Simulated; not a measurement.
# OsK2Cl2O6, r2SCAN: a self-consistent calculation at fixed positions

Program: an electronic-structure code (development build), plane waves with its own PAW datasets. The cell is a known structure type with other elements put in, at an estimated volume. It was generated, and needn't be a real material.

## Input

Lengths are in Å, energies in eV and positions fractional. Keys for the starting density, mixing and convergence are left out.

```yaml
crystal:
  lattice:
    - [2.80838067, 4.86425066, 0.0]
    - [-2.80838067, 4.86425066, 0.0]
    - [0.0, -3.24283411, 6.30580594]
  atoms:
    - { symbol: Os, position: [0.0, 0.0, 0.0] }
    - { symbol: K, position: [0.213, 0.213, 0.639] }
    - { symbol: K, position: [0.787, 0.787, 0.361] }
    - { symbol: Cl, position: [0.586, 0.586, 0.758] }
    - { symbol: Cl, position: [0.414, 0.414, 0.242] }
    - { symbol: O, position: [0.724, 0.31, 0.758] }
    - { symbol: O, position: [0.724, 0.724, 0.758] }
    - { symbol: O, position: [0.31, 0.724, 0.758] }
    - { symbol: O, position: [0.276, 0.69, 0.242] }
    - { symbol: O, position: [0.69, 0.276, 0.242] }
    - { symbol: O, position: [0.276, 0.276, 0.242] }
kpoints:
  mp_grid: { grid: [4, 4, 3], shift: [0.0, 0.0, 0.5] }
magnetization:
  spin_polarized: false
scf:
  occupations: { method: gaussian, width: 0.0112 }
  lower_state_search: "off"
hamiltonian:
  pseudopotentials: { kind: paw }
  xc: r2scan
basis:
  ecutwfc: 500
```

## Result

- Free energy: -20032.6936 eV per cell, -1821.1540 eV per atom (its zero depends on the PAW datasets)
- Energy extrapolated to zero smearing: -20032.6936 eV per cell
- Valence electrons: 84
- k-points at the start of the run: 17
- Spin: not polarised

Electrons near each atom are the smooth valence density's integral over a sphere (radii in Å: Os 1.40, K 1.40, Cl 1.28, O 0.95). The spheres may overlap, only waves up to 11 Å⁻¹ are summed, and the values aren't ionic charges.

| Atom | Electrons |
|---|---|
| Os 1 | 14.39 |
| K 2 | 7.83 |
| K 3 | 7.83 |
| Cl 4 | 11.45 |
| Cl 5 | 11.45 |
| O 6 | 6.18 |
| O 7 | 6.18 |
| O 8 | 6.18 |
| O 9 | 6.18 |
| O 10 | 6.18 |
| O 11 | 6.18 |

Long-wave Fourier components of the smooth valence density, as its integral over the cell times exp(-iG·r), in electrons:

| h k l | d, Å | Re | Im |
|---|---|---|---|
| 0 0 1 | 6.306 | 6.53 | 0.00 |
| 1 1 -1 | 4.711 | -0.34 | 0.00 |
| 0 1 0 | 4.711 | -0.34 | 0.00 |
| 1 0 0 | 4.711 | -0.34 | 0.00 |
| 0 1 -1 | 4.326 | 15.5 | 0.00 |
| 1 0 -1 | 4.326 | 15.5 | 0.00 |
| 1 1 0 | 4.326 | 15.5 | 0.00 |
| 1 1 -2 | 3.391 | 2.55 | 0.00 |
| 0 1 1 | 3.391 | 2.55 | 0.00 |
| 1 0 1 | 3.391 | 2.55 | 0.00 |
| 0 0 2 | 3.153 | -25.9 | 0.00 |
| 0 1 -2 | 2.986 | 30.8 | 0.00 |
| 1 0 -2 | 2.986 | 30.8 | 0.00 |
| 1 1 1 | 2.986 | 30.8 | 0.00 |

This state isn't known to be the ground state.
